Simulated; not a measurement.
# N4Be4Ca2, PBE: a self-consistent calculation at fixed positions

Program: an electronic-structure code (development build), plane waves with its own PAW datasets. The cell is a slab in vacuum. It was generated, and needn't be a real material.

## Input

Lengths are in Å, energies in eV and positions fractional. Keys for the starting density, mixing and convergence are left out.

```yaml
crystal:
  lattice:
    - [5.074845, 0.0, 0.0]
    - [0.678409, -5.028443, 0.0]
    - [0.0, 0.0, 20.03212379]
  atoms:
    - { symbol: "N", position: [0.783532, 0.781126, 0.57418002] }
    - { symbol: "N", position: [0.969018, 0.925872, 0.44666872] }
    - { symbol: "N", position: [0.118141, 0.075659, 0.57568154] }
    - { symbol: "N", position: [0.428372, 0.428445, 0.51404899] }
    - { symbol: Be, position: [0.337969, 0.317535, 0.56946119] }
    - { symbol: Be, position: [0.436315, 0.429496, 0.42431846] }
    - { symbol: Be, position: [0.537654, 0.554377, 0.56156539] }
    - { symbol: Be, position: [0.961184, 0.940499, 0.52277334] }
    - { symbol: Ca, position: [0.450104, 0.931964, 0.47693091] }
    - { symbol: Ca, position: [0.937339, 0.435379, 0.47608989] }
kpoints:
  mp_grid: { grid: [4, 4, 1], shift: [0.5, 0.5, 0.0] }
magnetization:
  spin_polarized: false
scf:
  occupations: { method: fermi_dirac }
  lower_state_search: "off"
hamiltonian:
  pseudopotentials: { kind: paw }
  xc: pbe
efield:
  axis: 3
  dipole_correction: true
  amplitude: 0.019
basis:
  ecutwfc: 420
```

## Result

- Free energy: -5534.0335 eV per cell, -553.4033 eV per atom (its zero depends on the PAW datasets)
- Energy extrapolated to zero smearing: -5533.9247 eV per cell
- Valence electrons: 48
- k-points at the start of the run: 8
- Spin: not polarised

Electrons near each atom are the smooth valence density's integral over a sphere (radii in Å: N 1.02, Be 1.31, Ca 1.40). The spheres may overlap, only waves up to 11 Å⁻¹ are summed, and the values aren't ionic charges.

| Atom | Electrons |
|---|---|
| N 1 | 4.61 |
| N 2 | 4.71 |
| N 3 | 4.69 |
| N 4 | 5.37 |
| Be 5 | 3.85 |
| Be 6 | 1.73 |
| Be 7 | 4.03 |
| Be 8 | 4.48 |
| Ca 9 | 8.62 |
| Ca 10 | 8.58 |

Long-wave Fourier components of the smooth valence density, as its integral over the cell times exp(-iG·r), in electrons:

| h k l | d, Å | Re | Im |
|---|---|---|---|
| 0 0 1 | 20.032 | -45.0 | 1.39 |
| 0 0 2 | 10.016 | 37.1 | -1.97 |
| 0 0 3 | 6.677 | -26.5 | 1.21 |
| 1 0 0 | 5.029 | 2.95 | 0.03 |
| 0 1 0 | 5.028 | 3.48 | 1.95 |
| 0 0 4 | 5.008 | 15.9 | 0.92 |
| 1 0 1 | 4.878 | -2.43 | 0.15 |
| 1 0 -1 | 4.878 | -2.48 | -0.06 |
| 0 1 1 | 4.877 | -3.13 | -1.08 |
| 0 1 -1 | 4.877 | -2.73 | -2.31 |
| 1 0 2 | 4.495 | 0.95 | -0.16 |
| 1 0 -2 | 4.495 | 1.20 | -0.35 |
| 0 1 2 | 4.494 | 1.62 | 0.18 |
| 0 1 -2 | 4.494 | 1.15 | 1.79 |

This state isn't known to be the ground state.
